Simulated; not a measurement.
# IrZnLi, HSE06: a self-consistent calculation at fixed positions

Program: an electronic-structure code (development build), plane waves with its own PAW datasets. The cell is a known structure type with other elements put in, then strained and with its atoms displaced. It was generated, and needn't be a real material.

## Input

Lengths are in Å, energies in eV and positions fractional. Keys for the starting density, mixing and convergence are left out.

```yaml
crystal:
  lattice:
    - [0.028464, 2.495268, 2.597027]
    - [2.581375, 0.022065, 2.603427]
    - [2.581179, 2.501471, 0.022261]
  atoms:
    - { symbol: Ir, position: [0.006505, 0.00475, 0.000404] }
    - { symbol: Zn, position: [0.696838, 0.778833, 0.792012] }
    - { symbol: Li, position: [0.283093, 0.155844, 0.312085] }
kpoints:
  mp_grid: { grid: [4, 4, 4], shift: [0, 0, 0] }
magnetization:
  spin_polarized: false
scf:
  occupations: { method: fermi_dirac }
hamiltonian:
  pseudopotentials: { kind: paw }
  xc: hse06
basis:
  ecutwfc: 420
```

## Result

The hybrid ran on the mesh above. Its free energy and density were then corrected to a 6×6×6 mesh, by adding the change that a PBE run showed between the two meshes.

- Free energy: -15455.7865 eV per cell, -5151.9288 eV per atom (its zero depends on the PAW datasets)
- Valence electrons: 32
- k-points at the start of the run: 36
- Spin: not polarised

Electrons near each atom are the smooth valence density's integral over a sphere (radii in Å: Ir 1.40, Zn 1.40, Li 1.40). The spheres may overlap, only waves up to 11 Å⁻¹ are summed, and the values aren't ionic charges.

| Atom | Electrons |
|---|---|
| Ir 1 | 16.90 |
| Zn 2 | 13.10 |
| Li 3 | 5.02 |

Long-wave Fourier components of the smooth valence density, as its integral over the cell times exp(-iG·r), in electrons:

| h k l | d, Å | Re | Im |
|---|---|---|---|
| 1 1 1 | 2.969 | 9.01 | -7.19 |
| 0 0 1 | 2.935 | 11.3 | 6.32 |
| 0 1 0 | 2.934 | 12.4 | 6.36 |
| 1 0 0 | 2.925 | 6.69 | 5.61 |
| 1 1 0 | 2.589 | -0.70 | -2.46 |
| 0 1 1 | 2.567 | -0.15 | 2.72 |
| 1 0 1 | 2.487 | -0.77 | 0.07 |
| 1 2 1 | 1.833 | 11.7 | -1.43 |
| 1 0 -1 | 1.813 | 10.8 | 3.38 |
| 2 1 1 | 1.799 | 11.6 | 0.48 |
| 1 1 2 | 1.796 | 11.2 | -3.00 |
| 0 1 -1 | 1.788 | 11.1 | 1.50 |
| 1 -1 0 | 1.776 | 10.5 | 1.81 |
| 2 2 1 | 1.563 | 3.42 | 3.37 |

This state isn't known to be the ground state.
